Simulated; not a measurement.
# Rh2Si2Tm, r2SCAN: a self-consistent calculation at fixed positions

Program: an electronic-structure code (development build), plane waves with its own PAW datasets. The cell is a known structure type with other elements put in, then strained and with its atoms displaced. It was generated, and needn't be a real material.

## Input

Lengths are in Å, energies in eV and positions fractional. Keys for the starting density, mixing and convergence are left out.

```yaml
crystal:
  lattice:
    - [-0.06031, 4.033461, -0.005074]
    - [4.058477, -0.06031, 0.057496]
    - [1.930282, 1.992648, -5.161066]
  atoms:
    - { symbol: Rh, position: [0.767445, 0.28056, 0.498074] }
    - { symbol: Rh, position: [0.268133, 0.748006, 0.48773] }
    - { symbol: Si, position: [0.297067, 0.314134, 0.283345] }
    - { symbol: Si, position: [0.630371, 0.567096, 0.748248] }
    - { symbol: Tm, position: [0.935931, 0.97036, 0.970269] }
kpoints:
  mp_grid: { grid: [5, 5, 4], shift: [0.5, 0.0, 0.0] }
magnetization:
  spin_polarized: false
scf:
  occupations: { method: methfessel_paxton, width: 0.0114 }
  lower_state_search: standard
hamiltonian:
  pseudopotentials: { kind: paw }
  xc: r2scan
basis:
  ecutwfc: 500
```

## Result

- Free energy: -27034.1671 eV per cell, -5406.8334 eV per atom (its zero depends on the PAW datasets)
- Energy extrapolated to zero smearing: -27034.1671 eV per cell
- Valence electrons: 65
- k-points at the start of the run: 51
- Spin: not polarised

Electrons near each atom are the smooth valence density's integral over a sphere (radii in Å: Rh 1.40, Si 1.40, Tm 1.40). The spheres may overlap, only waves up to 11 Å⁻¹ are summed, and the values aren't ionic charges.

| Atom | Electrons |
|---|---|
| Rh 1 | 16.86 |
| Rh 2 | 16.66 |
| Si 3 | 4.30 |
| Si 4 | 4.01 |
| Tm 5 | 20.85 |

Long-wave Fourier components of the smooth valence density, as its integral over the cell times exp(-iG·r), in electrons:

| h k l | d, Å | Re | Im |
|---|---|---|---|
| 0 0 1 | 5.186 | -10.0 | 2.44 |
| 0 1 0 | 3.813 | 12.5 | 2.60 |
| 1 0 1 | 3.760 | 11.0 | 9.54 |
| 1 0 0 | 3.756 | 14.5 | 6.59 |
| 0 1 1 | 3.743 | 17.7 | 5.68 |
| 1 -1 0 | 2.903 | -3.83 | 3.49 |
| 1 1 1 | 2.818 | -7.55 | 14.8 |
| 0 1 -1 | 2.667 | 17.0 | 0.37 |
| 1 0 2 | 2.627 | 12.5 | 10.2 |
| 1 0 -1 | 2.622 | 16.0 | 3.43 |
| 0 1 2 | 2.596 | 10.1 | 7.84 |
| 0 0 2 | 2.593 | 30.6 | 7.19 |
| 1 -1 1 | 2.556 | 31.6 | 5.97 |
| 1 -1 -1 | 2.511 | 31.5 | -0.74 |

This state isn't known to be the ground state.
